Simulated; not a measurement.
# GaSe, PBEsol: a self-consistent calculation at fixed positions

Program: an electronic-structure code (development build), plane waves with its own PAW datasets. The cell is a known structure type with other elements put in, then strained and with its atoms displaced. It was generated, and needn't be a real material.

## Input

Lengths are in Å, energies in eV and positions fractional. Keys for the starting density, mixing and convergence are left out.

```yaml
crystal:
  lattice:
    - [0.05813, 2.717145, 2.799003]
    - [2.928174, -0.088781, 2.945915]
    - [2.835831, 2.771713, 0.003562]
  atoms:
    - { symbol: Ga, position: [0.014807, 0.968495, 0.046426] }
    - { symbol: Se, position: [0.279791, 0.368878, 0.089439] }
kpoints:
  mp_grid: { grid: [6, 5, 6], shift: [0.5, 0.5, 0.5] }
magnetization:
  spin_polarized: false
scf:
  occupations: { method: fermi_dirac, width: 0.0936 }
  lower_state_search: "off"
hamiltonian:
  pseudopotentials: { kind: paw }
  xc: pbesol
basis:
  ecutwfc: 420
```

## Result

- Free energy: -9166.8707 eV per cell, -4583.4353 eV per atom (its zero depends on the PAW datasets)
- Energy extrapolated to zero smearing: -9166.8567 eV per cell
- Valence electrons: 29
- k-points at the start of the run: 90
- Spin: not polarised

Electrons near each atom are the smooth valence density's integral over a sphere (radii in Å: Ga 1.40, Se 1.40). The spheres may overlap, only waves up to 11 Å⁻¹ are summed, and the values aren't ionic charges.

| Atom | Electrons |
|---|---|
| Ga 1 | 12.28 |
| Se 2 | 15.29 |

Long-wave Fourier components of the smooth valence density, as its integral over the cell times exp(-iG·r), in electrons:

| h k l | d, Å | Re | Im |
|---|---|---|---|
| 0 1 0 | 3.401 | 1.42 | -6.68 |
| 1 1 1 | 3.261 | 8.40 | 9.67 |
| 0 0 1 | 3.259 | 18.7 | -8.81 |
| 1 0 0 | 3.176 | 7.16 | -12.0 |
| 1 1 0 | 2.865 | 2.50 | 9.41 |
| 0 1 1 | 2.850 | -1.40 | -3.52 |
| 1 0 1 | 2.786 | 1.00 | -10.9 |
| 1 2 1 | 2.075 | 13.4 | -4.98 |
| 0 1 -1 | 2.049 | 4.81 | -4.44 |
| 1 -1 0 | 2.002 | 13.2 | 2.16 |
| 1 1 2 | 1.982 | 9.78 | 3.58 |
| 1 0 -1 | 1.970 | 9.59 | -5.74 |
| 2 1 1 | 1.949 | 14.0 | -2.72 |
| 1 2 0 | 1.775 | 12.8 | 1.12 |

This state isn't known to be the ground state.
